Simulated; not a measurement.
# S4Ag2Pd2, ωPBEh: a self-consistent calculation at fixed positions

Program: an electronic-structure code (development build), plane waves with its own PAW datasets. The cell is a known structure type with other elements put in, at an estimated volume. It was generated, and needn't be a real material.

## Input

Lengths are in Å, energies in eV and positions fractional. Keys for the starting density, mixing and convergence are left out.

```yaml
crystal:
  lattice:
    - [4.26137, 3.56811, 0.0]
    - [4.26137, -3.56811, 0.0]
    - [0.0, 0.0, -5.420036]
  atoms:
    - { symbol: S, position: [0.683, 0.963, 0.722] }
    - { symbol: S, position: [0.317, 0.037, 0.222] }
    - { symbol: S, position: [0.963, 0.683, 0.278] }
    - { symbol: S, position: [0.037, 0.317, 0.778] }
    - { symbol: Ag, position: [0.5052, 0.5052, 0.0] }
    - { symbol: Ag, position: [0.4948, 0.4948, 0.5] }
    - { symbol: Pd, position: [0.2158, 0.7842, 0.75] }
    - { symbol: Pd, position: [0.7842, 0.2158, 0.25] }
kpoints:
  mp_grid: { grid: [2, 2, 2], shift: [0, 0, 0] }
magnetization:
  spin_polarized: false
scf:
  occupations: { method: fermi_dirac }
hamiltonian:
  pseudopotentials: { kind: paw }
  xc: wpbeh
basis:
  ecutwfc: 420
```

## Result

The hybrid ran on the mesh above. Its free energy and density were then corrected to a 4×4×4 mesh, by adding the change that a PBE run showed between the two meshes.

- Free energy: -32733.1001 eV per cell, -4091.6375 eV per atom (its zero depends on the PAW datasets)
- Valence electrons: 98
- k-points at the start of the run: 6
- Spin: not polarised

Electrons near each atom are the smooth valence density's integral over a sphere (radii in Å: S 1.32, Ag 1.40, Pd 1.40). The spheres may overlap, only waves up to 11 Å⁻¹ are summed, and the values aren't ionic charges.

| Atom | Electrons |
|---|---|
| S 1 | 4.84 |
| S 2 | 4.84 |
| S 3 | 4.84 |
| S 4 | 4.84 |
| Ag 5 | 18.16 |
| Ag 6 | 18.16 |
| Pd 7 | 17.14 |
| Pd 8 | 17.14 |

Long-wave Fourier components of the smooth valence density, as its integral over the cell times exp(-iG·r), in electrons:

| h k l | d, Å | Re | Im |
|---|---|---|---|
| 0 1 0 | 5.471 | -21.3 | 0.00 |
| 1 0 0 | 5.471 | -21.3 | 0.00 |
| 1 1 0 | 4.261 | 49.6 | 0.00 |
| 0 1 1 | 3.851 | -21.9 | -0.43 |
| 0 1 -1 | 3.851 | 21.9 | -0.43 |
| 1 0 1 | 3.851 | 21.9 | -0.43 |
| 1 0 -1 | 3.851 | -21.9 | -0.43 |
| 1 -1 0 | 3.568 | 1.91 | 0.00 |
| 1 1 1 | 3.350 | 0.00 | -3.41 |
| 1 1 -1 | 3.350 | 0.00 | -3.41 |
| 1 -1 1 | 2.980 | 0.06 | 0.00 |
| 1 -1 -1 | 2.980 | -0.06 | 0.00 |
| 0 2 0 | 2.736 | 4.70 | 0.00 |
| 2 0 0 | 2.736 | 4.70 | 0.00 |

This state isn't known to be the ground state.
